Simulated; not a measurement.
# Hf2Zn4, a composed functional: a self-consistent calculation at fixed positions

Program: an electronic-structure code (development build), plane waves with its own PAW datasets. The cell is disordered. It was generated, and needn't be a real material.

## Input

Lengths are in Å, energies in eV and positions fractional. Keys for the starting density, mixing and convergence are left out.

```yaml
crystal:
  lattice:
    - [3.998544, 0.500044, -0.122801]
    - [0.670813, 5.496334, -0.73919]
    - [-0.904238, 0.163586, 5.099058]
  atoms:
    - { symbol: Hf, position: [0.733301, 0.458713, 0.645705] }
    - { symbol: Hf, position: [0.738121, 0.184762, 0.114862] }
    - { symbol: Zn, position: [0.317967, 0.122172, 0.511355] }
    - { symbol: Zn, position: [0.068923, 0.83072, 0.792496] }
    - { symbol: Zn, position: [0.600494, 0.729436, 0.099763] }
    - { symbol: Zn, position: [0.161837, 0.731972, 0.347687] }
kpoints:
  mp_grid: { grid: [5, 4, 4], shift: [0.5, 0.0, 0.0] }
magnetization:
  spin_polarized: false
scf:
  occupations: { method: fermi_dirac }
  lower_state_search: "off"
hamiltonian:
  pseudopotentials: { kind: paw }
  xc: { exchange: { rpw86: 0.44, slater: 0.56 }, correlation: pbe }
basis:
  ecutwfc: 420
```

## Result

- Free energy: -44226.4478 eV per cell, -7371.0746 eV per atom (its zero depends on the PAW datasets)
- Energy extrapolated to zero smearing: -44226.3732 eV per cell
- Valence electrons: 100
- k-points at the start of the run: 42
- Spin: not polarised

Electrons near each atom are the smooth valence density's integral over a sphere (radii in Å: Hf 1.40, Zn 1.40). The spheres may overlap, only waves up to 11 Å⁻¹ are summed, and the values aren't ionic charges.

| Atom | Electrons |
|---|---|
| Hf 1 | 23.98 |
| Hf 2 | 23.91 |
| Zn 3 | 11.40 |
| Zn 4 | 11.45 |
| Zn 5 | 11.60 |
| Zn 6 | 11.57 |

Long-wave Fourier components of the smooth valence density, as its integral over the cell times exp(-iG·r), in electrons:

| h k l | d, Å | Re | Im |
|---|---|---|---|
| 0 1 0 | 5.401 | -2.62 | -3.55 |
| 0 0 1 | 5.063 | -2.10 | -0.89 |
| 1 0 0 | 3.847 | -1.56 | 24.6 |
| 0 1 -1 | 3.840 | 14.0 | 14.4 |
| 0 1 1 | 3.563 | 9.06 | -12.9 |
| 1 1 0 | 3.537 | 25.5 | -9.25 |
| 1 0 -1 | 3.362 | -1.26 | 11.1 |
| 1 1 -1 | 3.238 | -3.47 | 14.3 |
| 1 -1 0 | 2.843 | -16.7 | -24.3 |
| 1 0 1 | 2.832 | -3.51 | 23.4 |
| 0 2 0 | 2.700 | -16.2 | -8.74 |
| 1 1 1 | 2.648 | 21.6 | 8.25 |
| 1 -1 -1 | 2.581 | -27.6 | 13.6 |
| 0 0 2 | 2.531 | -1.17 | -27.0 |

This state isn't known to be the ground state.
